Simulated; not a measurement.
# IrO6Be2Ca, a composed functional: a self-consistent calculation at fixed positions

Program: an electronic-structure code (development build), plane waves with its own PAW datasets. The cell is a known structure type with other elements put in, at an estimated volume. It was generated, and needn't be a real material.

## Input

Lengths are in Å, energies in eV and positions fractional. Keys for the starting density, mixing and convergence are left out.

```yaml
crystal:
  lattice:
    - [0.0, 3.545681, 3.545681]
    - [3.545681, 0.0, 3.545681]
    - [3.545681, 3.545681, 0.0]
  atoms:
    - { symbol: Ir, position: [0.5, 0.5, 0.5] }
    - { symbol: O, position: [0.7326, 0.2674, 0.2674] }
    - { symbol: O, position: [0.2674, 0.7326, 0.2674] }
    - { symbol: O, position: [0.2674, 0.7326, 0.7326] }
    - { symbol: O, position: [0.7326, 0.2674, 0.7326] }
    - { symbol: O, position: [0.2674, 0.2674, 0.7326] }
    - { symbol: O, position: [0.7326, 0.7326, 0.2674] }
    - { symbol: Be, position: [0.25, 0.25, 0.25] }
    - { symbol: Be, position: [0.75, 0.75, 0.75] }
    - { symbol: Ca, position: [0.0, 0.0, 0.0] }
kpoints:
  mp_grid: { grid: [3, 3, 3], shift: [0, 0, 0] }
magnetization:
  spin_polarized: false
scf:
  occupations: { method: gaussian, width: 0.15 }
hamiltonian:
  pseudopotentials: { kind: paw }
  xc: { exchange: pbe, correlation: pbe, exx: { coeff: 0.41 } }
basis:
  ecutwfc: 420
```

## Result

The hybrid ran on the mesh above. Its free energy and density were then corrected to a 5×5×5 mesh, by adding the change that a PBE run showed between the two meshes.

- Free energy: -17317.7345 eV per cell, -1731.7735 eV per atom (its zero depends on the PAW datasets)
- Valence electrons: 67
- k-points at the start of the run: 4
- Spin: not polarised

Electrons near each atom are the smooth valence density's integral over a sphere (radii in Å: Ir 1.40, O 0.95, Be 1.31, Ca 1.40). The spheres may overlap, only waves up to 11 Å⁻¹ are summed, and the values aren't ionic charges.

| Atom | Electrons |
|---|---|
| Ir 1 | 21.51 |
| O 2 | 6.14 |
| O 3 | 6.14 |
| O 4 | 6.14 |
| O 5 | 6.14 |
| O 6 | 6.14 |
| O 7 | 6.14 |
| Be 8 | 0.92 |
| Be 9 | 0.92 |
| Ca 10 | 10.94 |

Long-wave Fourier components of the smooth valence density, as its integral over the cell times exp(-iG·r), in electrons:

| h k l | d, Å | Re | Im |
|---|---|---|---|
| 0 0 1 | 4.094 | -8.23 | 0.00 |
| 0 1 0 | 4.094 | -8.23 | 0.00 |
| 1 0 0 | 4.094 | -8.23 | 0.00 |
| 1 1 1 | 4.094 | -8.23 | 0.00 |
| 0 1 1 | 3.546 | 26.8 | 0.00 |
| 1 0 1 | 3.546 | 26.8 | 0.00 |
| 1 1 0 | 3.546 | 26.8 | 0.00 |
| 0 1 -1 | 2.507 | 5.34 | 0.00 |
| 1 0 -1 | 2.507 | 5.34 | 0.00 |
| 1 1 2 | 2.507 | 5.34 | 0.00 |
| 1 2 1 | 2.507 | 5.34 | 0.00 |
| 1 -1 0 | 2.507 | 5.34 | 0.00 |
| 2 1 1 | 2.507 | 5.34 | 0.00 |
| 0 1 2 | 2.138 | -1.66 | 0.00 |

This state isn't known to be the ground state.
